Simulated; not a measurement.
# NbPd3, PBE: a self-consistent calculation at fixed positions

Program: an electronic-structure code (development build), plane waves with its own PAW datasets. The cell is strained, with displaced atoms. It was generated, and needn't be a real material.

## Input

Lengths are in Å, energies in eV and positions fractional. Keys for the starting density, mixing and convergence are left out.

```yaml
crystal:
  lattice:
    - [-0.002771, 3.906932, -0.008324]
    - [3.914074, -0.002771, 0.003114]
    - [1.952449, 1.960641, -4.021235]
  atoms:
    - { symbol: Nb, position: [0.002581, 0.035427, 0.966385] }
    - { symbol: Pd, position: [0.713536, 0.251523, 0.503294] }
    - { symbol: Pd, position: [0.251291, 0.752246, 0.4911] }
    - { symbol: Pd, position: [0.518257, 0.53007, 0.983277] }
kpoints:
  mp_grid: { grid: [5, 5, 5], shift: [0.5, 0.5, 0.5] }
magnetization:
  spin_polarized: false
scf:
  occupations: { method: fermi_dirac, width: 0.0538 }
  lower_state_search: "off"
hamiltonian:
  pseudopotentials: { kind: paw }
  xc: pbe
basis:
  ecutwfc: 420
```

## Result

- Free energy: -25472.3629 eV per cell, -6368.0907 eV per atom (its zero depends on the PAW datasets)
- Energy extrapolated to zero smearing: -25472.3482 eV per cell
- Valence electrons: 67
- k-points at the start of the run: 63
- Spin: not polarised

Electrons near each atom are the smooth valence density's integral over a sphere (radii in Å: Nb 1.40, Pd 1.40). The spheres may overlap, only waves up to 11 Å⁻¹ are summed, and the values aren't ionic charges.

| Atom | Electrons |
|---|---|
| Nb 1 | 11.28 |
| Pd 2 | 17.50 |
| Pd 3 | 17.49 |
| Pd 4 | 17.51 |

Long-wave Fourier components of the smooth valence density, as its integral over the cell times exp(-iG·r), in electrons:

| h k l | d, Å | Re | Im |
|---|---|---|---|
| 0 0 1 | 4.019 | -5.50 | 2.83 |
| 0 1 0 | 3.521 | -5.06 | 0.70 |
| 1 0 1 | 3.520 | -3.23 | 1.94 |
| 0 1 1 | 3.517 | -4.16 | 1.01 |
| 1 0 0 | 3.508 | -8.12 | 1.03 |
| 1 -1 0 | 2.767 | -4.61 | -0.58 |
| 1 1 1 | 2.763 | -4.74 | -4.83 |
| 1 -1 1 | 2.284 | 30.4 | 5.90 |
| 1 1 2 | 2.279 | 30.8 | 2.36 |
| 1 1 0 | 2.275 | 30.2 | -1.99 |
| 1 -1 -1 | 2.275 | 30.6 | 1.53 |
| 1 0 2 | 2.214 | -5.13 | 0.87 |
| 0 1 -1 | 2.212 | -4.83 | 0.62 |
| 0 1 2 | 2.209 | -5.44 | 0.69 |

This state isn't known to be the ground state.
